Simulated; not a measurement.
# Si4Re4La2PbO3Zr, r2SCAN: a self-consistent calculation at fixed positions

Program: an electronic-structure code (development build), plane waves with its own PAW datasets. The cell is a stack of two films. It was generated, and needn't be a real material.

## Input

Lengths are in Å, energies in eV and positions fractional. Keys for the starting density, mixing and convergence are left out.

```yaml
crystal:
  lattice:
    - [4.200033, -0.095294, -0.012267]
    - [-0.096718, 4.221523, 0.080589]
    - [-0.046743, 0.302566, 16.079561]
  atoms:
    - { symbol: Si, position: [0.010878, 0.106558, 0.043648] }
    - { symbol: Si, position: [0.977988, 0.638242, 0.320495] }
    - { symbol: Re, position: [0.46277, 0.620607, 0.232629] }
    - { symbol: Re, position: [0.496809, 0.133854, 0.134891] }
    - { symbol: Re, position: [0.000167, 0.078212, 0.226635] }
    - { symbol: Re, position: [0.007073, 0.598513, 0.127598] }
    - { symbol: La, position: [0.967649, 0.112237, 0.626139] }
    - { symbol: La, position: [0.487984, 0.11741, 0.406054] }
    - { symbol: Si, position: [0.482557, 0.620586, 0.565325] }
    - { symbol: Si, position: [0.005249, 0.634671, 0.46542] }
    - { symbol: Pb, position: [0.53172, 0.826964, 0.755223] }
    - { symbol: O, position: [0.054754, 0.360483, 0.778285] }
    - { symbol: O, position: [0.027381, 0.823497, 0.887628] }
    - { symbol: O, position: [0.548231, 0.335607, 0.895809] }
    - { symbol: Zr, position: [0.056123, 0.308645, 0.903405] }
kpoints:
  mp_grid: { grid: [4, 4, 2], shift: [0.5, 0.0, 0.0] }
magnetization:
  spin_polarized: false
scf:
  occupations: { method: fermi_dirac, width: 0.0123 }
  lower_state_search: "off"
hamiltonian:
  pseudopotentials: { kind: paw }
  xc: r2scan
basis:
  ecutwfc: 500
```

## Result

- Free energy: -76433.3035 eV per cell, -5095.5536 eV per atom (its zero depends on the PAW datasets)
- Energy extrapolated to zero smearing: -76433.3030 eV per cell
- Valence electrons: 142
- k-points at the start of the run: 16
- Spin: not polarised

Electrons near each atom are the smooth valence density's integral over a sphere (radii in Å: Si 1.40, Re 1.40, La 1.40, Pb 1.40, O 0.95, Zr 1.40). The spheres may overlap, only waves up to 11 Å⁻¹ are summed, and the values aren't ionic charges.

| Atom | Electrons |
|---|---|
| Si 1 | 3.75 |
| Si 2 | 3.87 |
| Re 3 | 13.86 |
| Re 4 | 13.84 |
| Re 5 | 13.97 |
| Re 6 | 13.82 |
| La 7 | 8.24 |
| La 8 | 8.23 |
| Si 9 | 3.25 |
| Si 10 | 3.42 |
| Pb 11 | 11.78 |
| O 12 | 5.60 |
| O 13 | 5.65 |
| O 14 | 5.67 |
| Zr 15 | 10.39 |

Long-wave Fourier components of the smooth valence density, as its integral over the cell times exp(-iG·r), in electrons:

| h k l | d, Å | Re | Im |
|---|---|---|---|
| 0 0 1 | 16.071 | 22.6 | -19.2 |
| 0 0 2 | 8.035 | -30.9 | -10.8 |
| 0 0 3 | 5.357 | -31.2 | 8.16 |
| 0 1 0 | 4.216 | 4.80 | -6.99 |
| 1 0 0 | 4.197 | 7.20 | -4.50 |
| 0 1 1 | 4.116 | -4.70 | -5.75 |
| 1 0 -1 | 4.065 | 11.8 | -6.98 |
| 1 0 1 | 4.056 | 6.09 | 0.88 |
| 0 1 -1 | 4.041 | -7.68 | -5.54 |
| 0 0 4 | 4.018 | -13.0 | 18.5 |
| 0 1 2 | 3.793 | 1.21 | -14.3 |
| 1 0 -2 | 3.727 | 3.44 | 1.97 |
| 1 0 2 | 3.713 | 7.72 | -0.06 |
| 0 1 -2 | 3.677 | -6.74 | -4.96 |

This state isn't known to be the ground state.
